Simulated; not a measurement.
# Nb5Pd4P4, a composed functional: a self-consistent calculation at fixed positions

Program: an electronic-structure code (development build), plane waves with its own PAW datasets. The cell is strained, with displaced atoms. It was generated, and needn't be a real material.

## Input

Lengths are in Å, energies in eV and positions fractional. Keys for the starting density, mixing and convergence are left out.

```yaml
crystal:
  lattice:
    - [-0.013154, -0.026565, 3.6198]
    - [5.296258, -5.185773, 1.8289]
    - [5.403314, 5.279675, -1.86617]
  atoms:
    - { symbol: Nb, position: [0.995254, 0.991856, 0.998758] }
    - { symbol: Nb, position: [0.37215, 0.93474, 0.680095] }
    - { symbol: Nb, position: [0.312442, 0.323308, 0.936203] }
    - { symbol: Nb, position: [0.625551, 0.056648, 0.317795] }
    - { symbol: Nb, position: [0.687894, 0.6904, 0.060612] }
    - { symbol: Pd, position: [0.09493, 0.298363, 0.518209] }
    - { symbol: Pd, position: [0.398129, 0.483683, 0.281107] }
    - { symbol: Pd, position: [0.877564, 0.70319, 0.488393] }
    - { symbol: Pd, position: [0.583204, 0.520271, 0.698704] }
    - { symbol: P, position: [0.248518, 0.815577, 0.312245] }
    - { symbol: P, position: [0.048717, 0.70117, 0.821294] }
    - { symbol: P, position: [0.732856, 0.184027, 0.695652] }
    - { symbol: P, position: [0.933772, 0.29669, 0.177304] }
kpoints:
  mp_grid: { grid: [5, 3, 3], shift: [0.5, 0.0, 0.0] }
magnetization:
  spin_polarized: false
scf:
  occupations: { method: cold, width: 0.0114 }
  lower_state_search: "off"
hamiltonian:
  pseudopotentials: { kind: paw }
  xc: { exchange: { rpw86: 0.68, b88: 0.32 }, correlation: pbe }
basis:
  ecutwfc: 420
```

## Result

- Free energy: -54027.8773 eV per cell, -4155.9906 eV per atom (its zero depends on the PAW datasets)
- Energy extrapolated to zero smearing: -54027.8773 eV per cell
- Valence electrons: 157
- k-points at the start of the run: 23
- Spin: not polarised

Electrons near each atom are the smooth valence density's integral over a sphere (radii in Å: Nb 1.40, Pd 1.40, P 1.39). The spheres may overlap, only waves up to 11 Å⁻¹ are summed, and the values aren't ionic charges.

| Atom | Electrons |
|---|---|
| Nb 1 | 11.45 |
| Nb 2 | 11.32 |
| Nb 3 | 11.29 |
| Nb 4 | 11.31 |
| Nb 5 | 11.34 |
| Pd 6 | 17.56 |
| Pd 7 | 17.57 |
| Pd 8 | 17.62 |
| Pd 9 | 17.58 |
| P 10 | 5.13 |
| P 11 | 5.11 |
| P 12 | 5.06 |
| P 13 | 5.04 |

Long-wave Fourier components of the smooth valence density, as its integral over the cell times exp(-iG·r), in electrons:

| h k l | d, Å | Re | Im |
|---|---|---|---|
| 0 0 1 | 7.538 | -17.8 | 0.48 |
| 0 1 0 | 7.405 | -18.4 | 2.02 |
| 0 1 1 | 5.349 | 9.13 | -0.14 |
| 0 1 -1 | 5.218 | 10.1 | 0.30 |
| 0 0 2 | 3.769 | 5.72 | -3.70 |
| 0 2 0 | 3.703 | 5.52 | 1.99 |
| 1 0 -1 | 3.436 | -6.03 | -1.67 |
| 1 1 -1 | 3.435 | -4.88 | 3.27 |
| 1 1 0 | 3.421 | -6.12 | 0.34 |
| 1 0 0 | 3.404 | -6.55 | 0.87 |
| 0 1 2 | 3.393 | 12.9 | 3.59 |
| 0 2 1 | 3.356 | 3.27 | 0.33 |
| 0 1 -2 | 3.326 | 2.94 | -1.90 |
| 0 2 -1 | 3.291 | 11.8 | 2.63 |

This state isn't known to be the ground state.
